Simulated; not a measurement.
# PtCoF6, r2SCAN +U: a self-consistent calculation at fixed positions

Program: an electronic-structure code (development build), plane waves with its own PAW datasets. The cell is strained, with displaced atoms. It was generated, and needn't be a real material.

## Input

Lengths are in Å, energies in eV and positions fractional. Keys for the starting density, mixing and convergence are left out.

```yaml
crystal:
  lattice:
    - [4.878274, -0.026065, 0.128072]
    - [-2.461711, 4.163867, -0.130777]
    - [0.13296, -2.838171, 4.613749]
  atoms:
    - { symbol: Pt, position: [0.99353, 0.984159, 0.990344] }
    - { symbol: Co, position: [0.50201, 0.004616, 0.506692] }
    - { symbol: F, position: [0.234401, 0.891484, 0.754819] }
    - { symbol: F, position: [0.865844, 0.110117, 0.749128] }
    - { symbol: F, position: [0.620741, 0.488226, 0.742889] }
    - { symbol: F, position: [0.769635, 0.128396, 0.237826] }
    - { symbol: F, position: [0.119053, 0.888593, 0.2663] }
    - { symbol: F, position: [0.366742, 0.511505, 0.248187] }
kpoints:
  mp_grid: { grid: [5, 5, 4], shift: [0.0, 0.0, 0.5] }
magnetization:
  spin_polarized: true
scf:
  occupations: { method: fermi_dirac }
hamiltonian:
  pseudopotentials: { kind: paw }
  xc: r2scan
  hubbard:
    projectors: all-electron-ortho-atomic
    sites: [{ species: Co, l: d, u_eff: 6.99 }]
basis:
  ecutwfc: 500
```

## Result

- Free energy: -22521.2393 eV per cell, -2815.1549 eV per atom (its zero depends on the PAW datasets)
- Energy extrapolated to zero smearing: -22521.2393 eV per cell
- Valence electrons: 77
- k-points at the start of the run: 50
- Spin: collinear
- Total spin moment of the cell: about 3.0 μB

Electrons near each atom are the smooth valence density's integral over a sphere (radii in Å: Pt 1.40, Co 1.39, F 0.96). The spheres may overlap, only waves up to 11 Å⁻¹ are summed, and the values aren't ionic charges. The spin moments are the program's own, from other spheres that don't overlap.

| Atom | Electrons | Spin moment, μB |
|---|---|---|
| Pt 1 | 18.37 | 0.03 |
| Co 2 | 17.40 | 2.52 |
| F 3 | 6.97 | 0.02 |
| F 4 | 6.79 | 0.02 |
| F 5 | 6.87 | 0.02 |
| F 6 | 6.90 | 0.02 |
| F 7 | 6.76 | 0.02 |
| F 8 | 6.83 | 0.02 |

Eigenvalues of the Hubbard occupation matrices (spin up; spin down):

- Co 2 3d: 0.98 0.99 1.00 1.00 1.00; 0.03 0.06 0.09 0.99 0.99

Long-wave Fourier components of the smooth valence density, as the integral over the cell of the density times exp(-iG·r), in electrons:

| h k l | d, Å | Re | Im |
|---|---|---|---|
| 0 0 1 | 4.563 | -0.80 | 1.43 |
| 1 0 0 | 4.034 | 0.50 | 0.75 |
| 0 1 -1 | 4.006 | -1.22 | -0.85 |
| 1 -1 0 | 3.965 | 0.63 | -0.99 |
| 1 -1 1 | 3.693 | 32.0 | 1.00 |
| 1 0 -1 | 3.526 | 30.0 | 1.43 |
| 0 1 0 | 3.500 | 30.9 | 0.30 |
| 1 0 1 | 2.687 | 16.6 | -0.04 |
| 0 1 -2 | 2.681 | 17.6 | -0.11 |
| 1 -1 -1 | 2.582 | 14.2 | 0.18 |
| 2 -1 0 | 2.437 | 5.97 | -0.91 |
| 1 -2 1 | 2.416 | 5.70 | -1.06 |
| 1 1 -1 | 2.396 | 7.56 | 1.20 |
| 1 -1 2 | 2.363 | -2.28 | 1.28 |

This state isn't known to be the ground state.
